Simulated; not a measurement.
# NdB2Ru3, PBE +U: a self-consistent calculation at fixed positions

Program: an electronic-structure code (development build), plane waves with its own PAW datasets. The cell is strained, with displaced atoms. It was generated, and needn't be a real material.

## Input

Lengths are in Å, energies in eV and positions fractional. Keys for the starting density, mixing and convergence are left out.

```yaml
crystal:
  lattice:
    - [5.240023, 0.045174, 0.07793]
    - [-2.580889, 4.65596, 0.089755]
    - [0.042356, 0.080785, 3.044734]
  atoms:
    - { symbol: Nd, position: [0.995744, 0.990553, 0.972592] }
    - { symbol: B, position: [0.327644, 0.660269, 0.973261] }
    - { symbol: B, position: [0.670448, 0.348231, 0.985989] }
    - { symbol: Ru, position: [0.515663, 0.015491, 0.504965] }
    - { symbol: Ru, position: [0.488568, 0.491257, 0.505233] }
    - { symbol: Ru, position: [0.013231, 0.498836, 0.491658] }
kpoints:
  mp_grid: { grid: [4, 4, 6], shift: [0.5, 0.0, 0.5] }
magnetization:
  spin_polarized: true
scf:
  occupations: { method: fermi_dirac }
hamiltonian:
  pseudopotentials: { kind: paw }
  xc: pbe
  hubbard:
    projectors: all-electron-ortho-atomic
    sites: [{ species: Nd, l: f, u: 3.95, j: 0.44 }]
basis:
  ecutwfc: 420
```

## Result

- Free energy: -25280.4867 eV per cell, -4213.4144 eV per atom (its zero depends on the PAW datasets)
- Energy extrapolated to zero smearing: -25280.4180 eV per cell
- Valence electrons: 68
- k-points at the start of the run: 48
- Spin: collinear
- Total spin moment of the cell: about 2.8 μB

Electrons near each atom are the smooth valence density's integral over a sphere (radii in Å: Nd 1.40, B 1.15, Ru 1.40). The spheres may overlap, only waves up to 11 Å⁻¹ are summed, and the values aren't ionic charges. The spin moments are the program's own, from other spheres that don't overlap.

| Atom | Electrons | Spin moment, μB |
|---|---|---|
| Nd 1 | 11.75 | 3.00 |
| B 2 | 3.35 | 0.00 |
| B 3 | 3.31 | 0.00 |
| Ru 4 | 15.65 | -0.09 |
| Ru 5 | 15.83 | -0.08 |
| Ru 6 | 15.79 | -0.09 |

Eigenvalues of the Hubbard occupation matrices (spin up; spin down):

- Nd 1 4f: 0.02 0.02 0.02 0.03 0.99 0.99 0.99; 0.01 0.01 0.01 0.01 0.01 0.02 0.02

Long-wave Fourier components of the smooth valence density, as its integral over the cell times exp(-iG·r), in electrons:

| h k l | d, Å | Re | Im |
|---|---|---|---|
| 0 1 0 | 4.673 | -5.42 | -1.39 |
| 1 0 0 | 4.601 | -4.95 | -0.47 |
| 1 -1 0 | 4.539 | -4.93 | 0.99 |
| 0 0 1 | 3.040 | -19.9 | 1.67 |
| 1 1 0 | 2.696 | -0.84 | 3.92 |
| 1 -2 0 | 2.659 | -1.02 | -1.72 |
| 2 -1 0 | 2.619 | -0.92 | -0.04 |
| 0 1 1 | 2.613 | 12.4 | 2.86 |
| 1 0 1 | 2.598 | 12.5 | 0.40 |
| 1 -1 -1 | 2.528 | 12.1 | -2.25 |
| 1 -1 1 | 2.524 | 12.0 | 0.09 |
| 0 1 -1 | 2.488 | 11.8 | 0.49 |
| 1 0 -1 | 2.479 | 11.7 | 0.80 |
| 0 2 0 | 2.337 | 25.4 | -0.01 |

This state isn't known to be the ground state. An open f shell has many self-consistent states, and a run often ends in a higher one.
